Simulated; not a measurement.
# Cs2S5SeTa2, PBE: a self-consistent calculation at fixed positions

Program: an electronic-structure code (development build), plane waves with its own PAW datasets. The cell is a crystal's, with a point defect. It was generated, and needn't be a real material.

## Input

Lengths are in Å, energies in eV and positions fractional. Keys for the starting density, mixing and convergence are left out.

```yaml
crystal:
  lattice:
    - [7.100794, -0.032873, 0.030238]
    - [-3.578866, 6.214614, -0.08453]
    - [0.02537, -0.067247, 5.995583]
  atoms:
    - { symbol: Cs, position: [0.309782, 0.610706, 0.741537] }
    - { symbol: Cs, position: [0.653381, 0.268009, 0.206945] }
    - { symbol: S, position: [0.120454, 0.314356, 0.252136] }
    - { symbol: S, position: [0.807521, 0.179406, 0.75691] }
    - { symbol: S, position: [0.672907, 0.830204, 0.286045] }
    - { symbol: S, position: [0.849293, 0.692238, 0.746281] }
    - { symbol: S, position: [0.185111, 0.841674, 0.321346] }
    - { symbol: Se, position: [0.34836, 0.167155, 0.816921] }
    - { symbol: Ta, position: [0.025045, 0.01978, 0.992683] }
    - { symbol: Ta, position: [0.015864, 0.982679, 0.492396] }
kpoints:
  mp_grid: { grid: [3, 3, 3], shift: [0.0, 0.0, 0.0] }
magnetization:
  spin_polarized: false
scf:
  occupations: { method: fermi_dirac }
  lower_state_search: "off"
hamiltonian:
  pseudopotentials: { kind: paw }
  xc: pbe
basis:
  ecutwfc: 420
```

## Result

- Free energy: -41193.4925 eV per cell, -4119.3492 eV per atom (its zero depends on the PAW datasets)
- Energy extrapolated to zero smearing: -41193.4415 eV per cell
- Valence electrons: 90
- k-points at the start of the run: 14
- Spin: not polarised

Electrons near each atom are the smooth valence density's integral over a sphere (radii in Å: Cs 1.40, S 1.32, Se 1.40, Ta 1.40). The spheres may overlap, only waves up to 11 Å⁻¹ are summed, and the values aren't ionic charges.

| Atom | Electrons |
|---|---|
| Cs 1 | 6.71 |
| Cs 2 | 6.75 |
| S 3 | 5.39 |
| S 4 | 5.17 |
| S 5 | 5.28 |
| S 6 | 5.40 |
| S 7 | 5.49 |
| Se 8 | 15.31 |
| Ta 9 | 11.25 |
| Ta 10 | 11.36 |

Long-wave Fourier components of the smooth valence density, as its integral over the cell times exp(-iG·r), in electrons:

| h k l | d, Å | Re | Im |
|---|---|---|---|
| 0 1 0 | 6.197 | 26.1 | -11.0 |
| 1 -1 0 | 6.185 | 21.1 | -9.50 |
| 1 0 0 | 6.137 | 14.5 | -9.98 |
| 0 0 1 | 5.994 | 4.06 | 9.00 |
| 0 1 -1 | 4.357 | -3.52 | -11.4 |
| 1 -1 1 | 4.345 | 9.02 | 1.32 |
| 1 0 -1 | 4.296 | -12.9 | 2.05 |
| 1 0 1 | 4.280 | 4.59 | -7.28 |
| 1 -1 -1 | 4.265 | -5.43 | -8.39 |
| 0 1 1 | 4.261 | 6.36 | -10.1 |
| 1 -2 0 | 3.585 | 23.5 | -9.97 |
| 1 1 0 | 3.557 | 7.09 | 2.19 |
| 2 -1 0 | 3.550 | 7.46 | -1.92 |
| 1 -2 1 | 3.109 | 7.52 | 9.83 |

This state isn't known to be the ground state.
